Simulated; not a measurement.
# SCrO4, a composed functional: a self-consistent calculation at fixed positions

Program: an electronic-structure code (development build), plane waves with its own PAW datasets. The cell is a known structure type with other elements put in, at an estimated volume. It was generated, and needn't be a real material.

## Input

Lengths are in Å, energies in eV and positions fractional. Keys for the starting density, mixing and convergence are left out.

```yaml
crystal:
  lattice:
    - [0.0, 4.60945, 0.0]
    - [4.60945, 0.0, 0.0]
    - [2.304725, 2.304725, -3.541783]
  atoms:
    - { symbol: S, position: [0.0, 0.0, 0.0] }
    - { symbol: Cr, position: [0.75, 0.25, 0.5] }
    - { symbol: O, position: [0.364, 0.002, 0.74] }
    - { symbol: O, position: [0.998, 0.104, 0.26] }
    - { symbol: O, position: [0.896, 0.258, 0.74] }
    - { symbol: O, position: [0.742, 0.636, 0.26] }
kpoints:
  mp_grid: { grid: [3, 3, 3], shift: [0, 0, 0] }
magnetization:
  spin_polarized: false
scf:
  occupations: { method: fermi_dirac }
hamiltonian:
  pseudopotentials: { kind: paw }
  xc:
    exchange: pbe
    correlation: pbe
    exx: { coeff: 0.271, omega: 0.313 }
basis:
  ecutwfc: 420
```

## Result

The hybrid ran on the mesh above. Its free energy and density were then corrected to a 5×5×5 mesh, by adding the change that a PBE run showed between the two meshes.

- Free energy: -6538.3669 eV per cell, -1089.7278 eV per atom (its zero depends on the PAW datasets)
- Valence electrons: 44
- k-points at the start of the run: 6
- Spin: not polarised

Electrons near each atom are the smooth valence density's integral over a sphere (radii in Å: S 1.32, Cr 1.40, O 0.95). The spheres may overlap, only waves up to 11 Å⁻¹ are summed, and the values aren't ionic charges.

| Atom | Electrons |
|---|---|
| S 1 | 9.10 |
| Cr 2 | 17.90 |
| O 3 | 6.13 |
| O 4 | 6.13 |
| O 5 | 6.13 |
| O 6 | 6.13 |

Long-wave Fourier components of the smooth valence density, as its integral over the cell times exp(-iG·r), in electrons:

| h k l | d, Å | Re | Im |
|---|---|---|---|
| 0 1 0 | 3.864 | 8.69 | -15.1 |
| 0 1 1 | 3.864 | 8.69 | 15.1 |
| 1 0 0 | 3.864 | 8.69 | 15.1 |
| 1 0 1 | 3.864 | 8.69 | -15.1 |
| 0 0 1 | 3.542 | -8.70 | 0.00 |
| 1 1 1 | 3.259 | -6.08 | 0.00 |
| 1 -1 0 | 3.259 | -6.08 | 0.00 |
| 1 1 0 | 2.398 | 9.34 | -10.9 |
| 1 1 2 | 2.398 | 9.34 | 10.9 |
| 1 -1 1 | 2.398 | 9.34 | -10.9 |
| 1 -1 -1 | 2.398 | 9.34 | 10.9 |
| 0 2 1 | 2.305 | 1.75 | 0.00 |
| 2 0 1 | 2.305 | 1.75 | 0.00 |
| 0 1 2 | 2.102 | -3.14 | -4.62 |

This state isn't known to be the ground state.
